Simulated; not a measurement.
# Dy, PBE: a self-consistent calculation at fixed positions

Program: an electronic-structure code (development build), plane waves with its own PAW datasets. The system is an isolated atom, molecule or cluster in a periodic box.

## Input

Lengths are in Å, energies in eV and positions fractional. Keys for the starting density, mixing and convergence are left out.

```yaml
crystal:
  lattice:
    - [8.857564, 0.0, 0.0]
    - [0.0, 8.857564, 0.0]
    - [0.0, 0.0, 8.857564]
  atoms:
    - { symbol: Dy, position: [0.5, 0.5, 0.5], spin: 4.0 }
kpoints:
  mp_grid: { grid: [1, 1, 1], shift: [0.0, 0.0, 0.0] }
magnetization:
  spin_polarized: true
scf:
  occupations: { method: gaussian, width: 0.0184 }
hamiltonian:
  pseudopotentials: { kind: paw }
  xc: pbe
basis:
  ecutwfc: 420
```

## Result

- Free energy: -10603.0797 eV per cell, -10603.0797 eV per atom (its zero depends on the PAW datasets)
- Energy extrapolated to zero smearing: -10603.0797 eV per cell
- Valence electrons: 20
- k-points at the start of the run: 1 (the crystal's symmetry wasn't imposed)
- Spin: collinear
- Total spin moment of the cell: about 4.0 μB

Electrons near each atom are the smooth valence density's integral over a sphere (radii in Å: Dy 1.40). The spheres may overlap, only waves up to 11 Å⁻¹ are summed, and the values aren't ionic charges. The spin moments are the program's own, from other spheres that don't overlap.

| Atom | Electrons | Spin moment, μB |
|---|---|---|
| Dy 1 | 17.76 | 4.01 |

Long-wave Fourier components of the smooth valence density, as its integral over the cell times exp(-iG·r), in electrons:

| h k l | d, Å | Re | Im |
|---|---|---|---|
| 0 0 1 | 8.858 | -18.5 | 0.00 |
| 0 1 0 | 8.858 | -18.5 | 0.00 |
| 1 0 0 | 8.858 | -18.5 | 0.00 |
| 0 1 1 | 6.263 | 17.3 | 0.00 |
| 0 1 -1 | 6.263 | 17.4 | 0.00 |
| 1 0 1 | 6.263 | 17.4 | 0.00 |
| 1 0 -1 | 6.263 | 17.4 | 0.00 |
| 1 1 0 | 6.263 | 17.4 | 0.00 |
| 1 -1 0 | 6.263 | 17.4 | 0.00 |
| 1 1 1 | 5.114 | -16.4 | 0.00 |
| 1 1 -1 | 5.114 | -16.4 | 0.00 |
| 1 -1 1 | 5.114 | -16.4 | 0.00 |
| 1 -1 -1 | 5.114 | -16.4 | 0.00 |
| 0 0 2 | 4.429 | 15.6 | 0.00 |

This state isn't known to be the ground state.
